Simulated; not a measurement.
# Ir5RhP6Ca3, r2SCAN: a self-consistent calculation at fixed positions

Program: an electronic-structure code (development build), plane waves with its own PAW datasets. The cell is a crystal's, with a point defect. It was generated, and needn't be a real material.

## Input

Lengths are in Å, energies in eV and positions fractional. Keys for the starting density, mixing and convergence are left out.

```yaml
crystal:
  lattice:
    - [6.523086, -0.030166, -0.019723]
    - [-3.287668, 5.785155, 0.02847]
    - [-0.020979, 0.022855, 7.050198]
  atoms:
    - { symbol: Ir, position: [0.132439, 0.992791, 0.169903] }
    - { symbol: Ir, position: [0.005306, 0.134103, 0.82616] }
    - { symbol: Ir, position: [0.863016, 0.869165, 0.501946] }
    - { symbol: Ir, position: [0.525246, 0.996891, 0.670245] }
    - { symbol: Rh, position: [0.988193, 0.515701, 0.33866] }
    - { symbol: Ir, position: [0.483414, 0.485248, 0.998944] }
    - { symbol: P, position: [0.221135, 0.894043, 0.466247] }
    - { symbol: P, position: [0.110033, 0.346671, 0.126003] }
    - { symbol: P, position: [0.635039, 0.760095, 0.785635] }
    - { symbol: P, position: [0.892102, 0.230833, 0.549829] }
    - { symbol: P, position: [0.339079, 0.108532, 0.861549] }
    - { symbol: P, position: [0.762835, 0.651538, 0.212242] }
    - { symbol: Ca, position: [0.598159, 0.003412, 0.169404] }
    - { symbol: Ca, position: [0.99289, 0.601983, 0.842871] }
    - { symbol: Ca, position: [0.387195, 0.390735, 0.499282] }
kpoints:
  mp_grid: { grid: [3, 3, 3], shift: [0.5, 0.0, 0.0] }
magnetization:
  spin_polarized: false
scf:
  occupations: { method: cold, width: 0.2857 }
  lower_state_search: "off"
hamiltonian:
  pseudopotentials: { kind: paw }
  xc: r2scan
total_charge: 1
basis:
  ecutwfc: 500
```

## Result

- Free energy: -76207.5089 eV per cell, -5080.5006 eV per atom (its zero depends on the PAW datasets)
- Energy extrapolated to zero smearing: -76207.5144 eV per cell
- Valence electrons: 161
- k-points at the start of the run: 14
- Spin: not polarised

Electrons near each atom are the smooth valence density's integral over a sphere (radii in Å: Ir 1.40, Rh 1.40, P 1.39, Ca 1.40). The spheres may overlap, only waves up to 11 Å⁻¹ are summed, and the values aren't ionic charges.

| Atom | Electrons |
|---|---|
| Ir 1 | 16.18 |
| Ir 2 | 16.29 |
| Ir 3 | 16.32 |
| Ir 4 | 16.57 |
| Rh 5 | 16.69 |
| Ir 6 | 16.43 |
| P 7 | 5.25 |
| P 8 | 5.05 |
| P 9 | 5.44 |
| P 10 | 5.38 |
| P 11 | 5.28 |
| P 12 | 5.31 |
| Ca 13 | 8.39 |
| Ca 14 | 8.40 |
| Ca 15 | 8.43 |

Long-wave Fourier components of the smooth valence density, as its integral over the cell times exp(-iG·r), in electrons:

| h k l | d, Å | Re | Im |
|---|---|---|---|
| 0 0 1 | 7.050 | -1.31 | 0.95 |
| 0 1 0 | 5.770 | 17.0 | 0.34 |
| 1 -1 0 | 5.701 | 17.1 | -0.21 |
| 1 0 0 | 5.656 | 17.4 | 1.08 |
| 0 1 1 | 4.479 | -1.03 | 3.15 |
| 1 -1 -1 | 4.451 | 27.6 | -2.33 |
| 0 1 -1 | 4.451 | -14.5 | -22.4 |
| 1 0 -1 | 4.416 | -2.54 | 0.81 |
| 1 -1 1 | 4.415 | -2.14 | 0.15 |
| 1 0 1 | 4.407 | -13.9 | -23.7 |
| 0 0 2 | 3.525 | -1.41 | 0.75 |
| 1 -2 0 | 3.327 | -9.99 | 7.05 |
| 1 1 0 | 3.300 | -11.3 | 4.86 |
| 2 -1 0 | 3.261 | -10.3 | -10.4 |

This state isn't known to be the ground state.
